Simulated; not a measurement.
# As2Mg2Na2, PBE: a self-consistent calculation at fixed positions

Program: an electronic-structure code (development build), plane waves with its own PAW datasets. The cell matches entry 8103917 of the Crystallography Open Database, at 1.006 times its volume per atom.

## Input

Lengths are in Å, energies in eV and positions fractional. Keys for the starting density, mixing and convergence are left out.

```yaml
crystal:
  lattice:
    - [4.425653, 0.0, 0.0]
    - [0.0, 4.425653, 0.0]
    - [0.0, 0.0, 7.143968]
  atoms:
    - { symbol: As, position: [0.25, 0.25, 0.21441] }
    - { symbol: As, position: [0.75, 0.75, 0.78559] }
    - { symbol: Mg, position: [0.75, 0.25, 0.0] }
    - { symbol: Mg, position: [0.25, 0.75, 0.0] }
    - { symbol: Na, position: [0.25, 0.25, 0.63048] }
    - { symbol: Na, position: [0.75, 0.75, 0.36952] }
kpoints:
  mp_grid: { grid: [4, 4, 3], shift: [0.5, 0.5, 0.5] }
magnetization:
  spin_polarized: false
scf:
  occupations: { method: fermi_dirac }
  lower_state_search: "off"
hamiltonian:
  pseudopotentials: { kind: paw }
  xc: pbe
basis:
  ecutwfc: 420
```

## Result

- Free energy: -16536.6135 eV per cell, -2756.1022 eV per atom (its zero depends on the PAW datasets)
- Energy extrapolated to zero smearing: -16536.6135 eV per cell
- Valence electrons: 68
- k-points at the start of the run: 6
- Spin: not polarised

Electrons near each atom are the smooth valence density's integral over a sphere (radii in Å: As 1.40, Mg 1.40, Na 1.40). The spheres may overlap, only waves up to 11 Å⁻¹ are summed, and the values aren't ionic charges.

| Atom | Electrons |
|---|---|
| As 1 | 14.13 |
| As 2 | 14.13 |
| Mg 3 | 9.04 |
| Mg 4 | 9.04 |
| Na 5 | 8.21 |
| Na 6 | 8.21 |

Long-wave Fourier components of the smooth valence density, as its integral over the cell times exp(-iG·r), in electrons:

| h k l | d, Å | Re | Im |
|---|---|---|---|
| 0 0 1 | 7.144 | 13.2 | 0.00 |
| 0 1 1 | 3.762 | -12.1 | 0.00 |
| 0 1 -1 | 3.762 | 12.1 | 0.00 |
| 1 0 1 | 3.762 | -12.1 | 0.00 |
| 1 0 -1 | 3.762 | 12.1 | 0.00 |
| 0 0 2 | 3.572 | -6.07 | 0.00 |
| 1 1 0 | 3.129 | -19.9 | 0.00 |
| 1 -1 0 | 3.129 | 19.9 | 0.00 |
| 1 1 1 | 2.866 | 18.4 | 0.00 |
| 1 1 -1 | 2.866 | 18.4 | 0.00 |
| 1 -1 1 | 2.866 | -18.4 | 0.00 |
| 1 -1 -1 | 2.866 | -18.4 | 0.00 |
| 0 1 2 | 2.780 | -21.2 | 0.00 |
| 0 1 -2 | 2.780 | 21.2 | 0.00 |

This state isn't known to be the ground state.
